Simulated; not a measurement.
# Ag8Al8O16, r2SCAN: a self-consistent calculation at fixed positions

Program: an electronic-structure code (development build), plane waves with its own PAW datasets. The cell is strained, with displaced atoms. It was generated, and needn't be a real material.

## Input

Lengths are in Å, energies in eV and positions fractional. Keys for the starting density, mixing and convergence are left out.

```yaml
crystal:
  lattice:
    - [4.36878, 2.527317, 0.000623]
    - [-2.875359, 4.990268, -0.083701]
    - [2.986672, -0.125608, 11.313381]
  atoms:
    - { symbol: Ag, position: [0.024465, 0.303395, 0.252063] }
    - { symbol: Ag, position: [0.042116, 0.819431, 0.250016] }
    - { symbol: Ag, position: [0.530027, 0.050806, 0.241497] }
    - { symbol: Ag, position: [0.567295, 0.579886, 0.248996] }
    - { symbol: Ag, position: [0.450252, 0.429354, 0.749868] }
    - { symbol: Ag, position: [0.438372, 0.93635, 0.751996] }
    - { symbol: Ag, position: [0.955024, 0.183202, 0.745783] }
    - { symbol: Ag, position: [0.956732, 0.69632, 0.752706] }
    - { symbol: Al, position: [0.002994, 0.993957, 0.993891] }
    - { symbol: Al, position: [0.013486, 0.506118, 0.999668] }
    - { symbol: Al, position: [0.500866, 0.231856, 0.999179] }
    - { symbol: Al, position: [0.497604, 0.75005, 0.000675] }
    - { symbol: Al, position: [0.253302, 0.379271, 0.490174] }
    - { symbol: Al, position: [0.242921, 0.872073, 0.49799] }
    - { symbol: Al, position: [0.75513, 0.12733, 0.493524] }
    - { symbol: Al, position: [0.76455, 0.626424, 0.498122] }
    - { symbol: O, position: [0.135411, 0.273929, 0.076501] }
    - { symbol: O, position: [0.093018, 0.764521, 0.070328] }
    - { symbol: O, position: [0.639226, 0.01894, 0.078522] }
    - { symbol: O, position: [0.61985, 0.509061, 0.082413] }
    - { symbol: O, position: [0.049857, 0.139576, 0.577883] }
    - { symbol: O, position: [0.049788, 0.658598, 0.579706] }
    - { symbol: O, position: [0.529619, 0.382452, 0.575431] }
    - { symbol: O, position: [0.549066, 0.896635, 0.575428] }
    - { symbol: O, position: [0.449702, 0.098744, 0.420569] }
    - { symbol: O, position: [0.468615, 0.586623, 0.423626] }
    - { symbol: O, position: [0.941096, 0.357082, 0.420939] }
    - { symbol: O, position: [0.924084, 0.873582, 0.424599] }
    - { symbol: O, position: [0.365719, 0.477951, 0.926903] }
    - { symbol: O, position: [0.382099, 0.997445, 0.932024] }
    - { symbol: O, position: [0.872646, 0.217509, 0.920492] }
    - { symbol: O, position: [0.881688, 0.717104, 0.927205] }
kpoints:
  mp_grid: { grid: [4, 3, 2], shift: [0.5, 0.0, 0.5] }
magnetization:
  spin_polarized: false
scf:
  occupations: { method: cold, width: 0.0526 }
  lower_state_search: "off"
hamiltonian:
  pseudopotentials: { kind: paw }
  xc: r2scan
basis:
  ecutwfc: 500
```

## Result

- Free energy: -74273.2293 eV per cell, -2321.0384 eV per atom (its zero depends on the PAW datasets)
- Energy extrapolated to zero smearing: -74273.2293 eV per cell
- Valence electrons: 272
- k-points at the start of the run: 12
- Spin: not polarised

Electrons near each atom are the smooth valence density's integral over a sphere (radii in Å: Ag 1.40, Al 1.40, O 0.95). The spheres may overlap, only waves up to 11 Å⁻¹ are summed, and the values aren't ionic charges.

| Atom | Electrons |
|---|---|
| Ag 1 | 18.56 |
| Ag 2 | 18.43 |
| Ag 3 | 18.66 |
| Ag 4 | 18.60 |
| Ag 5 | 18.45 |
| Ag 6 | 18.39 |
| Ag 7 | 18.59 |
| Ag 8 | 18.49 |
| Al 9 | 4.38 |
| Al 10 | 4.80 |
| Al 11 | 4.80 |
| Al 12 | 3.68 |
| Al 13 | 4.11 |
| Al 14 | 3.95 |
| Al 15 | 4.60 |
| Al 16 | 4.14 |
| O 17 | 5.94 |
| O 18 | 6.01 |
| O 19 | 6.02 |
| O 20 | 5.92 |
| O 21 | 5.96 |
| O 22 | 5.96 |
| O 23 | 5.93 |
| O 24 | 5.91 |
| O 25 | 5.93 |
| O 26 | 5.96 |
| O 27 | 6.01 |
| O 28 | 6.01 |
| O 29 | 5.96 |
| O 30 | 6.03 |
| O 31 | 5.93 |
| O 32 | 5.99 |

Long-wave Fourier components of the smooth valence density, as the integral over the cell of the density times exp(-iG·r), in electrons:

| h k l | d, Å | Re | Im |
|---|---|---|---|
| 0 0 1 | 11.289 | 1.20 | -0.72 |
| 0 1 0 | 5.691 | 5.25 | 0.42 |
| 0 0 2 | 5.644 | -67.7 | -1.53 |
| 0 1 -1 | 5.431 | -2.06 | 1.31 |
| 1 0 1 | 4.926 | 6.76 | -0.12 |
| 1 0 0 | 4.925 | 1.88 | 2.25 |
| 0 1 1 | 4.792 | 1.59 | 0.10 |
| 0 1 -2 | 4.359 | -2.74 | -0.15 |
| 1 0 2 | 4.192 | -2.08 | 0.69 |
| 1 0 -1 | 4.191 | -6.34 | -1.18 |
| 1 1 0 | 3.791 | -1.14 | -1.67 |
| 1 -1 1 | 3.785 | -0.71 | -1.56 |
| 0 0 3 | 3.763 | -0.45 | -0.53 |
| 0 1 2 | 3.729 | -2.93 | -3.48 |

This state isn't known to be the ground state.
